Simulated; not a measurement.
# Lu2Cl2O4H4, a composed functional: a self-consistent calculation at fixed positions

Program: an electronic-structure code (development build), plane waves with its own PAW datasets. The cell is a slab in vacuum. It was generated, and needn't be a real material.

## Input

Lengths are in Å, energies in eV and positions fractional. Keys for the starting density, mixing and convergence are left out.

```yaml
crystal:
  lattice:
    - [5.996989, 0.0, 0.0]
    - [-1.732376, -6.29141, 0.0]
    - [0.0, 0.0, 19.03049285]
  atoms:
    - { symbol: Lu, position: [0.265477, 0.08992, 0.45630726] }
    - { symbol: Lu, position: [0.701821, 0.890554, 0.54734868] }
    - { symbol: Cl, position: [0.223724, 0.39898, 0.5533484] }
    - { symbol: Cl, position: [0.774343, 0.5735, 0.45362206] }
    - { symbol: O, position: [0.075283, 0.901541, 0.54676502] }
    - { symbol: O, position: [0.886532, 0.092692, 0.46020422] }
    - { symbol: H, position: [0.106965, 0.766098, 0.54519297] }
    - { symbol: H, position: [0.860088, 0.227583, 0.4584009] }
    - { symbol: O, position: [0.53516, 0.124266, 0.54397818] }
    - { symbol: O, position: [0.427869, 0.831438, 0.4466516] }
    - { symbol: H, position: [0.631258, 0.285129, 0.5497028] }
    - { symbol: H, position: [0.366309, 0.699303, 0.45132758] }
kpoints:
  mp_grid: { grid: [3, 3, 1], shift: [0.0, 0.0, 0.0] }
magnetization:
  spin_polarized: false
scf:
  occupations: { method: fermi_dirac }
  lower_state_search: "off"
hamiltonian:
  pseudopotentials: { kind: paw }
  xc: { exchange: { b88: 0.57, rpw86: 0.43 }, correlation: pbesol }
efield:
  axis: 3
  dipole_correction: true
basis:
  ecutwfc: 420
```

## Result

- Free energy: -34136.6559 eV per cell, -2844.7213 eV per atom (its zero depends on the PAW datasets)
- Energy extrapolated to zero smearing: -34136.6559 eV per cell
- Valence electrons: 92
- k-points at the start of the run: 5
- Spin: not polarised

Electrons near each atom are the smooth valence density's integral over a sphere (radii in Å: Lu 1.40, Cl 1.28, O 0.95, H 0.66). The spheres may overlap, only waves up to 11 Å⁻¹ are summed, and the values aren't ionic charges.

| Atom | Electrons |
|---|---|
| Lu 1 | 22.85 |
| Lu 2 | 22.97 |
| Cl 3 | 6.19 |
| Cl 4 | 6.19 |
| O 5 | 5.89 |
| O 6 | 5.90 |
| H 7 | 1.09 |
| H 8 | 1.14 |
| O 9 | 5.84 |
| O 10 | 5.97 |
| H 11 | 0.83 |
| H 12 | 1.43 |

Long-wave Fourier components of the smooth valence density, as its integral over the cell times exp(-iG·r), in electrons:

| h k l | d, Å | Re | Im |
|---|---|---|---|
| 0 0 1 | 19.030 | -87.1 | 0.76 |
| 0 0 2 | 9.515 | 73.5 | -1.28 |
| 0 0 3 | 6.343 | -53.5 | 1.41 |
| 0 1 0 | 6.291 | 41.7 | 2.49 |
| 0 1 1 | 5.973 | -43.8 | -1.94 |
| 0 1 -1 | 5.973 | -35.8 | -2.48 |
| 1 0 0 | 5.782 | -7.87 | -0.90 |
| 1 0 1 | 5.532 | -0.05 | 0.22 |
| 1 0 -1 | 5.532 | 14.9 | 1.42 |
| 0 1 2 | 5.248 | 42.3 | 0.93 |
| 0 1 -2 | 5.248 | 26.8 | 1.92 |
| 1 -1 0 | 4.964 | 14.6 | 1.02 |
| 1 0 2 | 4.941 | 8.18 | 0.61 |
| 1 0 -2 | 4.941 | -20.4 | -1.84 |

This state isn't known to be the ground state.
